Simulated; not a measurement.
# N4Th4, PBE: a self-consistent calculation at fixed positions

Program: an electronic-structure code (development build), plane waves with its own PAW datasets. The cell is strained, with displaced atoms. It was generated, and needn't be a real material.

## Input

Lengths are in Å, energies in eV and positions fractional. Keys for the starting density, mixing and convergence are left out.

```yaml
crystal:
  lattice:
    - [-2.6147, -0.037548, 2.575503]
    - [2.765134, -5.339612, 2.801034]
    - [2.579029, 5.078411, 2.464737]
  atoms:
    - { symbol: "N", position: [0.951369, 0.247759, 0.72694] }
    - { symbol: "N", position: [0.993832, 0.772607, 0.251603] }
    - { symbol: "N", position: [0.514355, 0.251858, 0.228235] }
    - { symbol: "N", position: [0.468775, 0.748208, 0.765983] }
    - { symbol: Th, position: [0.022923, 0.021267, 0.015155] }
    - { symbol: Th, position: [0.944984, 0.547165, 0.493616] }
    - { symbol: Th, position: [0.512231, 0.023719, 0.513343] }
    - { symbol: Th, position: [0.489977, 0.487533, 0.026967] }
kpoints:
  mp_grid: { grid: [5, 3, 3], shift: [0.0, 0.0, 0.0] }
magnetization:
  spin_polarized: false
scf:
  occupations: { method: fermi_dirac }
  lower_state_search: "off"
hamiltonian:
  pseudopotentials: { kind: paw }
  xc: pbe
basis:
  ecutwfc: 420
```

## Result

- Free energy: -54481.4893 eV per cell, -6810.1862 eV per atom (its zero depends on the PAW datasets)
- Energy extrapolated to zero smearing: -54481.4252 eV per cell
- Valence electrons: 68
- k-points at the start of the run: 23
- Spin: not polarised

Electrons near each atom are the smooth valence density's integral over a sphere (radii in Å: N 1.02, Th 1.40). The spheres may overlap, only waves up to 11 Å⁻¹ are summed, and the values aren't ionic charges.

| Atom | Electrons |
|---|---|
| N 1 | 4.81 |
| N 2 | 4.81 |
| N 3 | 4.90 |
| N 4 | 4.75 |
| Th 5 | 8.66 |
| Th 6 | 8.67 |
| Th 7 | 8.69 |
| Th 8 | 8.70 |

Long-wave Fourier components of the smooth valence density, as its integral over the cell times exp(-iG·r), in electrons:

| h k l | d, Å | Re | Im |
|---|---|---|---|
| 0 1 0 | 6.290 | 0.87 | -0.64 |
| 0 0 1 | 5.883 | 0.26 | -1.96 |
| 0 1 -1 | 5.199 | -0.22 | -3.44 |
| 0 1 1 | 3.744 | -0.23 | -1.00 |
| 1 0 0 | 3.669 | -0.45 | 2.11 |
| 0 2 -1 | 3.233 | -0.96 | 4.46 |
| 1 -1 0 | 3.170 | -0.48 | -3.13 |
| 1 1 0 | 3.168 | 2.59 | 0.38 |
| 1 0 -1 | 3.148 | -1.15 | -2.47 |
| 0 2 0 | 3.145 | 1.50 | -3.17 |
| 1 0 1 | 3.079 | -1.10 | -3.08 |
| 0 1 -2 | 3.064 | 2.97 | -0.02 |
| 1 1 -1 | 3.028 | 1.73 | -0.56 |
| 1 -1 1 | 2.968 | 0.74 | -1.33 |

This state isn't known to be the ground state.
